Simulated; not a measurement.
# F6ZrV, a composed functional: a self-consistent calculation at fixed positions

Program: an electronic-structure code (development build), plane waves with its own PAW datasets. The cell is strained, with displaced atoms. It was generated, and needn't be a real material.

## Input

Lengths are in Å, energies in eV and positions fractional. Keys for the starting density, mixing and convergence are left out.

```yaml
crystal:
  lattice:
    - [0.0283, 4.034625, 4.055395]
    - [4.05994, 0.020151, 4.063544]
    - [4.06907, 4.051904, 0.011021]
  atoms:
    - { symbol: F, position: [0.211346, 0.777908, 0.273011] }
    - { symbol: F, position: [0.216454, 0.764581, 0.783926] }
    - { symbol: F, position: [0.783765, 0.255703, 0.713794] }
    - { symbol: F, position: [0.791385, 0.238217, 0.232386] }
    - { symbol: F, position: [0.275201, 0.273496, 0.725604] }
    - { symbol: F, position: [0.722685, 0.764902, 0.263451] }
    - { symbol: Zr, position: [0.015845, 0.991948, 0.986373] }
    - { symbol: V, position: [0.482401, 0.521971, 0.486631] }
kpoints:
  mp_grid: { grid: [4, 4, 4], shift: [0.5, 0.5, 0.0] }
magnetization:
  spin_polarized: false
scf:
  occupations: { method: fermi_dirac, width: 0.035 }
  lower_state_search: "off"
hamiltonian:
  pseudopotentials: { kind: paw }
  xc:
    exchange: { pbe: { weight: 1.0, kappa: 1.104, mu: 0.2189 } }
    correlation: lda
basis:
  ecutwfc: 420
```

## Result

- Free energy: -12090.9459 eV per cell, -1511.3682 eV per atom (its zero depends on the PAW datasets)
- Energy extrapolated to zero smearing: -12090.9083 eV per cell
- Valence electrons: 67
- k-points at the start of the run: 32
- Spin: not polarised

Electrons near each atom are the smooth valence density's integral over a sphere (radii in Å: F 0.96, Zr 1.40, V 1.40). The spheres may overlap, only waves up to 11 Å⁻¹ are summed, and the values aren't ionic charges.

| Atom | Electrons |
|---|---|
| F 1 | 6.81 |
| F 2 | 6.90 |
| F 3 | 6.76 |
| F 4 | 6.77 |
| F 5 | 6.78 |
| F 6 | 6.77 |
| Zr 7 | 10.92 |
| V 8 | 12.51 |

Long-wave Fourier components of the smooth valence density, as its integral over the cell times exp(-iG·r), in electrons:

| h k l | d, Å | Re | Im |
|---|---|---|---|
| 1 1 1 | 4.695 | -3.22 | -0.24 |
| 0 0 1 | 4.678 | -3.89 | -0.49 |
| 0 1 0 | 4.663 | -0.35 | 1.65 |
| 1 0 0 | 4.651 | 1.78 | -1.87 |
| 1 1 0 | 4.054 | 29.7 | -0.77 |
| 0 1 1 | 4.050 | 29.5 | -0.64 |
| 1 0 1 | 4.033 | 29.4 | 0.65 |
| 1 2 1 | 2.872 | 3.04 | 1.35 |
| 1 1 2 | 2.871 | 3.19 | 2.86 |
| 2 1 1 | 2.860 | 2.98 | 0.99 |
| 1 0 -1 | 2.858 | 3.18 | -1.05 |
| 0 1 -1 | 2.858 | 3.04 | 1.69 |
| 1 -1 0 | 2.845 | 3.44 | 1.44 |
| 1 2 2 | 2.451 | -7.58 | 1.42 |

This state isn't known to be the ground state.
